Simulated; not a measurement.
# Zn2Al4O8, r2SCAN: a self-consistent calculation at fixed positions

Program: an electronic-structure code (development build), plane waves with its own PAW datasets. The cell is a crystal's, with a point defect. It was generated, and needn't be a real material.

## Input

Lengths are in Å, energies in eV and positions fractional. Keys for the starting density, mixing and convergence are left out.

```yaml
crystal:
  lattice:
    - [0.06059, 4.030297, 4.076426]
    - [4.02018, 0.030661, 4.106355]
    - [4.019549, 4.059594, 0.031293]
  atoms:
    - { symbol: Zn, position: [0.117407, 0.1657, 0.143335] }
    - { symbol: Al, position: [0.925318, 0.852531, 0.863714] }
    - { symbol: Al, position: [0.541863, 0.509627, 0.504709] }
    - { symbol: Zn, position: [0.017357, 0.497205, 0.493658] }
    - { symbol: Al, position: [0.547637, 0.500491, 0.959124] }
    - { symbol: Al, position: [0.581054, 0.921916, 0.53156] }
    - { symbol: O, position: [0.263475, 0.244212, 0.266641] }
    - { symbol: O, position: [0.269456, 0.697215, 0.733583] }
    - { symbol: O, position: [0.288929, 0.227582, 0.718735] }
    - { symbol: O, position: [0.715896, 0.328323, 0.710006] }
    - { symbol: O, position: [0.688081, 0.311306, 0.227128] }
    - { symbol: O, position: [0.678711, 0.810228, 0.761104] }
    - { symbol: O, position: [0.276254, 0.64365, 0.337803] }
    - { symbol: O, position: [0.73352, 0.711623, 0.276293] }
kpoints:
  mp_grid: { grid: [4, 4, 4], shift: [0.0, 0.5, 0.5] }
magnetization:
  spin_polarized: false
scf:
  occupations: { method: methfessel_paxton, width: 0.0161 }
  lower_state_search: "off"
hamiltonian:
  pseudopotentials: { kind: paw }
  xc: r2scan
total_charge: -1
basis:
  ecutwfc: 500
```

## Result

- Free energy: -13352.9434 eV per cell, -953.7817 eV per atom (its zero depends on the PAW datasets)
- Energy extrapolated to zero smearing: -13352.9433 eV per cell
- Valence electrons: 85
- k-points at the start of the run: 32
- Spin: not polarised

Electrons near each atom are the smooth valence density's integral over a sphere (radii in Å: Zn 1.40, Al 1.40, O 0.95). The spheres may overlap, only waves up to 11 Å⁻¹ are summed, and the values aren't ionic charges.

| Atom | Electrons |
|---|---|
| Zn 1 | 12.45 |
| Al 2 | 3.57 |
| Al 3 | 6.59 |
| Zn 4 | 13.05 |
| Al 5 | 4.35 |
| Al 6 | 5.01 |
| O 7 | 5.94 |
| O 8 | 6.05 |
| O 9 | 5.81 |
| O 10 | 6.11 |
| O 11 | 5.92 |
| O 12 | 6.11 |
| O 13 | 5.94 |
| O 14 | 6.01 |

Long-wave Fourier components of the smooth valence density, as its integral over the cell times exp(-iG·r), in electrons:

| h k l | d, Å | Re | Im |
|---|---|---|---|
| 1 1 1 | 4.702 | 1.02 | -4.31 |
| 0 1 0 | 4.654 | -13.8 | -8.08 |
| 0 0 1 | 4.654 | -10.5 | -6.03 |
| 1 0 0 | 4.608 | 5.31 | -6.88 |
| 1 1 0 | 4.075 | -11.0 | -7.36 |
| 1 0 1 | 4.029 | -7.68 | -6.74 |
| 0 1 1 | 3.989 | 5.78 | -4.96 |
| 1 2 1 | 2.873 | -15.3 | -1.58 |
| 2 1 1 | 2.865 | -1.17 | 4.84 |
| 0 1 -1 | 2.865 | 20.0 | -6.24 |
| 1 1 2 | 2.856 | -14.5 | 2.09 |
| 1 0 -1 | 2.829 | 0.59 | 6.81 |
| 1 -1 0 | 2.814 | 2.87 | 3.01 |
| 2 2 1 | 2.464 | -7.15 | 8.80 |

This state isn't known to be the ground state.
